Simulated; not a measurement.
# Ti2S4, PBE: a self-consistent calculation at fixed positions

Program: an electronic-structure code (development build), plane waves with its own PAW datasets. The cell is disordered. It was generated, and needn't be a real material.

## Input

Lengths are in Å, energies in eV and positions fractional. Keys for the starting density, mixing and convergence are left out.

```yaml
crystal:
  lattice:
    - [4.893621, -0.230706, 0.038107]
    - [-0.172542, 4.689148, -0.54965]
    - [-0.651915, -0.510795, 4.972953]
  atoms:
    - { symbol: Ti, position: [0.118697, 0.166644, 0.702726] }
    - { symbol: Ti, position: [0.745264, 0.542662, 0.063479] }
    - { symbol: S, position: [0.197154, 0.613089, 0.450421] }
    - { symbol: S, position: [0.620042, 0.969531, 0.791632] }
    - { symbol: S, position: [0.247429, 0.730055, 0.945564] }
    - { symbol: S, position: [0.491496, 0.045168, 0.341897] }
kpoints:
  mp_grid: { grid: [4, 4, 4], shift: [0.0, 0.0, 0.0] }
magnetization:
  spin_polarized: false
scf:
  occupations: { method: fermi_dirac }
  lower_state_search: "off"
hamiltonian:
  pseudopotentials: { kind: paw }
  xc: pbe
basis:
  ecutwfc: 420
```

## Result

- Free energy: -8607.8008 eV per cell, -1434.6335 eV per atom (its zero depends on the PAW datasets)
- Energy extrapolated to zero smearing: -8607.7037 eV per cell
- Valence electrons: 48
- k-points at the start of the run: 36
- Spin: not polarised

Electrons near each atom are the smooth valence density's integral over a sphere (radii in Å: Ti 1.40, S 1.32). The spheres may overlap, only waves up to 11 Å⁻¹ are summed, and the values aren't ionic charges.

| Atom | Electrons |
|---|---|
| Ti 1 | 10.63 |
| Ti 2 | 10.52 |
| S 3 | 5.31 |
| S 4 | 5.41 |
| S 5 | 5.47 |
| S 6 | 5.29 |

Long-wave Fourier components of the smooth valence density, as its integral over the cell times exp(-iG·r), in electrons:

| h k l | d, Å | Re | Im |
|---|---|---|---|
| 0 0 1 | 4.881 | 4.65 | 6.11 |
| 1 0 0 | 4.835 | 0.79 | -2.62 |
| 0 1 0 | 4.589 | 0.05 | 0.85 |
| 0 1 -1 | 3.792 | -13.4 | -2.43 |
| 1 0 -1 | 3.700 | -8.09 | 3.86 |
| 1 -1 0 | 3.532 | -1.03 | -1.75 |
| 1 0 1 | 3.220 | 4.33 | 14.7 |
| 1 1 0 | 3.157 | -4.80 | -9.35 |
| 0 1 1 | 3.024 | -1.28 | 12.0 |
| 1 1 -1 | 3.005 | -2.61 | -6.02 |
| 1 -1 1 | 2.962 | -6.53 | -0.72 |
| 1 -1 -1 | 2.770 | 6.96 | -12.2 |
| 0 0 2 | 2.441 | -0.20 | -3.27 |
| 2 0 0 | 2.418 | -6.63 | -8.79 |

This state isn't known to be the ground state.
